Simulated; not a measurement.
# Tb3Sn4Cu4, a composed functional: a self-consistent calculation at fixed positions

Program: an electronic-structure code (development build), plane waves with its own PAW datasets. The cell is a known structure type with other elements put in, then strained and with its atoms displaced. It was generated, and needn't be a real material.

## Input

Lengths are in Å, energies in eV and positions fractional. Keys for the starting density, mixing and convergence are left out.

```yaml
crystal:
  lattice:
    - [-0.01645, 0.082315, 4.572883]
    - [0.098775, -7.121776, -0.130113]
    - [7.359008, 3.416025, -2.248685]
  atoms:
    - { symbol: Tb, position: [0.143976, 0.137725, 0.274004] }
    - { symbol: Tb, position: [0.866316, 0.861612, 0.728834] }
    - { symbol: Tb, position: [0.985169, 0.48888, 0.990131] }
    - { symbol: Sn, position: [0.213916, 0.721454, 0.423588] }
    - { symbol: Sn, position: [0.78321, 0.285004, 0.548877] }
    - { symbol: Cu, position: [0.336028, 0.137913, 0.64229] }
    - { symbol: Cu, position: [0.666372, 0.851477, 0.329768] }
    - { symbol: Cu, position: [0.341647, 0.52359, 0.653485] }
    - { symbol: Cu, position: [0.701786, 0.488805, 0.350054] }
    - { symbol: Sn, position: [0.493649, 0.808087, 0.992233] }
    - { symbol: Sn, position: [0.485726, 0.197182, 0.988671] }
kpoints:
  mp_grid: { grid: [4, 3, 3], shift: [0.0, 0.5, 0.0] }
magnetization:
  spin_polarized: false
scf:
  occupations: { method: fermi_dirac, width: 0.0383 }
  lower_state_search: "off"
hamiltonian:
  pseudopotentials: { kind: paw }
  xc: { exchange: slater, correlation: lyp }
basis:
  ecutwfc: 420
```

## Result

- Free energy: -78312.3173 eV per cell, -7119.3016 eV per atom (its zero depends on the PAW datasets)
- Energy extrapolated to zero smearing: -78311.9129 eV per cell
- Valence electrons: 189
- k-points at the start of the run: 19
- Spin: not polarised

Electrons near each atom are the smooth valence density's integral over a sphere (radii in Å: Tb 1.40, Sn 1.40, Cu 1.40). The spheres may overlap, only waves up to 11 Å⁻¹ are summed, and the values aren't ionic charges.

| Atom | Electrons |
|---|---|
| Tb 1 | 16.86 |
| Tb 2 | 16.84 |
| Tb 3 | 16.84 |
| Sn 4 | 12.40 |
| Sn 5 | 12.41 |
| Cu 6 | 18.46 |
| Cu 7 | 18.48 |
| Cu 8 | 18.47 |
| Cu 9 | 18.50 |
| Sn 10 | 12.44 |
| Sn 11 | 12.44 |

Long-wave Fourier components of the smooth valence density, as its integral over the cell times exp(-iG·r), in electrons:

| h k l | d, Å | Re | Im |
|---|---|---|---|
| 0 0 1 | 7.398 | -26.7 | -0.92 |
| 0 1 0 | 6.484 | -4.79 | 0.95 |
| 0 1 -1 | 6.345 | -2.96 | 1.27 |
| 1 0 -1 | 4.375 | -14.0 | 3.04 |
| 1 0 0 | 4.359 | -14.2 | 1.47 |
| 0 1 1 | 4.107 | 6.39 | -0.21 |
| 0 1 -2 | 4.002 | 2.94 | -5.12 |
| 1 -1 0 | 3.910 | 9.54 | -3.86 |
| 1 1 -1 | 3.784 | 13.6 | -2.87 |
| 0 0 2 | 3.699 | -2.36 | 4.87 |
| 0 2 -1 | 3.558 | -1.22 | 2.36 |
| 1 -1 -1 | 3.487 | -17.3 | 1.79 |
| 1 -1 1 | 3.428 | -17.0 | 4.26 |
| 1 1 0 | 3.382 | -21.4 | -6.02 |

This state isn't known to be the ground state.
